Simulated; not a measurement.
# La3Br3Ga, PBE: a self-consistent calculation at fixed positions

Program: an electronic-structure code (development build), plane waves with its own PAW datasets. The cell is a slab in vacuum. It was generated, and needn't be a real material.

## Input

Lengths are in Å, energies in eV and positions fractional. Keys for the starting density, mixing and convergence are left out.

```yaml
crystal:
  lattice:
    - [5.968018, 0.0, 0.0]
    - [-0.096833, -8.277667, 0.0]
    - [0.0, 0.0, 11.932416]
  atoms:
    - { symbol: La, position: [0.507443, 0.887343, 0.086227] }
    - { symbol: La, position: [0.006457, 0.132621, 0.254077] }
    - { symbol: La, position: [0.492823, 0.38072, 0.093246] }
    - { symbol: Br, position: [0.512907, 0.628451, 0.26056] }
    - { symbol: Br, position: [0.002171, 0.876631, 0.082145] }
    - { symbol: Br, position: [0.003138, 0.383734, 0.0822] }
    - { symbol: Ga, position: [0.487907, 0.11958, 0.256314] }
kpoints:
  mp_grid: { grid: [3, 2, 1], shift: [0.0, 0.0, 0.0] }
magnetization:
  spin_polarized: false
scf:
  occupations: { method: fermi_dirac }
  lower_state_search: "off"
hamiltonian:
  pseudopotentials: { kind: paw }
  xc: pbe
basis:
  ecutwfc: 420
```

## Result

- Free energy: -30888.6125 eV per cell, -4412.6589 eV per atom (its zero depends on the PAW datasets)
- Energy extrapolated to zero smearing: -30888.5289 eV per cell
- Valence electrons: 67
- k-points at the start of the run: 4
- Spin: not polarised

Electrons near each atom are the smooth valence density's integral over a sphere (radii in Å: La 1.40, Br 1.40, Ga 1.40). The spheres may overlap, only waves up to 11 Å⁻¹ are summed, and the values aren't ionic charges.

| Atom | Electrons |
|---|---|
| La 1 | 8.24 |
| La 2 | 8.24 |
| La 3 | 8.24 |
| Br 4 | 6.10 |
| Br 5 | 6.15 |
| Br 6 | 6.16 |
| Ga 7 | 12.12 |

Long-wave Fourier components of the smooth valence density, as its integral over the cell times exp(-iG·r), in electrons:

| h k l | d, Å | Re | Im |
|---|---|---|---|
| 0 0 1 | 11.932 | 27.4 | -47.0 |
| 0 1 0 | 8.278 | 11.0 | -10.9 |
| 0 1 1 | 6.801 | -10.6 | -10.2 |
| 0 1 -1 | 6.801 | 10.8 | 10.6 |
| 1 0 0 | 5.968 | -14.5 | -0.97 |
| 0 0 2 | 5.966 | -13.1 | -22.6 |
| 1 0 1 | 5.337 | -3.41 | 12.3 |
| 1 0 -1 | 5.337 | -1.68 | -12.6 |
| 1 -1 0 | 4.868 | 1.13 | 0.09 |
| 0 1 2 | 4.840 | -9.30 | 10.1 |
| 0 1 -2 | 4.840 | -9.06 | 9.45 |
| 1 1 0 | 4.814 | -2.01 | -1.23 |
| 1 -1 1 | 4.507 | -0.44 | -0.63 |
| 1 -1 -1 | 4.507 | 0.42 | 1.24 |

This state isn't known to be the ground state.
